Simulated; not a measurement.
# Li, PBE: a self-consistent calculation at fixed positions

Program: an electronic-structure code (development build), plane waves with its own PAW datasets. The system is an isolated atom, molecule or cluster in a periodic box.

## Input

Lengths are in Å, energies in eV and positions fractional. Keys for the starting density, mixing and convergence are left out.

```yaml
crystal:
  lattice:
    - [6.152746, 0.0, 0.0]
    - [0.0, 9.428321, 0.0]
    - [0.0, 0.0, 9.627488]
  atoms:
    - { symbol: Li, position: [0.772803, 0.295787, 0.741903] }
kpoints:
  mp_grid: { grid: [1, 1, 1], shift: [0.0, 0.0, 0.0] }
magnetization:
  spin_polarized: false
scf:
  occupations: { method: fermi_dirac }
  lower_state_search: "off"
hamiltonian:
  pseudopotentials: { kind: paw }
  xc: pbe
basis:
  ecutwfc: 420
```

## Result

- Free energy: -203.1729 eV per cell, -203.1729 eV per atom (its zero depends on the PAW datasets)
- Energy extrapolated to zero smearing: -203.1036 eV per cell
- Valence electrons: 3
- k-points at the start of the run: 1
- Spin: not polarised

Electrons near each atom are the smooth valence density's integral over a sphere (radii in Å: Li 1.40). The spheres may overlap, only waves up to 11 Å⁻¹ are summed, and the values aren't ionic charges.

| Atom | Electrons |
|---|---|
| Li 1 | 2.17 |

Long-wave Fourier components of the smooth valence density, as its integral over the cell times exp(-iG·r), in electrons:

| h k l | d, Å | Re | Im |
|---|---|---|---|
| 0 0 1 | 9.627 | -0.14 | 2.66 |
| 0 1 0 | 9.428 | -0.75 | -2.54 |
| 0 1 1 | 6.736 | 2.36 | -0.57 |
| 0 1 -1 | 6.736 | -2.29 | 0.81 |
| 1 0 0 | 6.153 | 0.32 | 2.22 |
| 1 0 1 | 5.184 | -2.12 | 0.20 |
| 1 0 -1 | 5.184 | 2.09 | -0.41 |
| 1 1 0 | 5.153 | 1.93 | -0.89 |
| 1 -1 0 | 5.153 | -2.11 | -0.31 |
| 0 0 2 | 4.814 | -2.14 | -0.22 |
| 0 2 0 | 4.714 | -1.79 | 1.16 |
| 1 1 1 | 4.543 | 0.76 | 1.90 |
| 1 1 -1 | 4.543 | -0.95 | -1.81 |
| 1 -1 1 | 4.543 | 0.40 | -2.01 |

This state isn't known to be the ground state.
